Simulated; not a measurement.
# Au, PBE: a self-consistent calculation at fixed positions

Program: an electronic-structure code (development build), plane waves with its own PAW datasets. The cell matches entry 9011613 of the Crystallography Open Database, at 1.024 times its volume per atom.

## Input

Lengths are in Å, energies in eV and positions fractional. Keys for the starting density, mixing and convergence are left out.

```yaml
crystal:
  lattice:
    - [0.0, 2.052334, 2.052334]
    - [2.052334, 0.0, 2.052334]
    - [2.052334, 2.052334, 0.0]
  atoms:
    - { symbol: Au, position: [0.0, 0.0, 0.0] }
kpoints:
  mp_grid: { grid: [7, 7, 7], shift: [0.0, 0.0, 0.0] }
magnetization:
  spin_polarized: false
scf:
  occupations: { method: fermi_dirac }
  lower_state_search: "off"
hamiltonian:
  pseudopotentials: { kind: paw }
  xc: pbe
basis:
  ecutwfc: 420
```

## Result

- Free energy: -13149.3702 eV per cell, -13149.3702 eV per atom (its zero depends on the PAW datasets)
- Energy extrapolated to zero smearing: -13149.3684 eV per cell
- Valence electrons: 19
- k-points at the start of the run: 20
- Spin: not polarised

Electrons near each atom are the smooth valence density's integral over a sphere (radii in Å: Au 1.40). The spheres may overlap, only waves up to 11 Å⁻¹ are summed, and the values aren't ionic charges.

| Atom | Electrons |
|---|---|
| Au 1 | 17.85 |

Long-wave Fourier components of the smooth valence density, as its integral over the cell times exp(-iG·r), in electrons:

| h k l | d, Å | Re | Im |
|---|---|---|---|
| 0 0 1 | 2.370 | 9.07 | 0.00 |
| 0 1 0 | 2.370 | 9.07 | 0.00 |
| 1 0 0 | 2.370 | 9.07 | 0.00 |
| 1 1 1 | 2.370 | 9.07 | 0.00 |
| 0 1 1 | 2.052 | 7.37 | 0.00 |
| 1 0 1 | 2.052 | 7.37 | 0.00 |
| 1 1 0 | 2.052 | 7.37 | 0.00 |
| 0 1 -1 | 1.451 | 3.45 | 0.00 |
| 1 0 -1 | 1.451 | 3.45 | 0.00 |
| 1 1 2 | 1.451 | 3.45 | 0.00 |
| 1 2 1 | 1.451 | 3.45 | 0.00 |
| 1 -1 0 | 1.451 | 3.45 | 0.00 |
| 2 1 1 | 1.451 | 3.45 | 0.00 |
| 1 1 -1 | 1.238 | 1.95 | 0.00 |

This state isn't known to be the ground state.
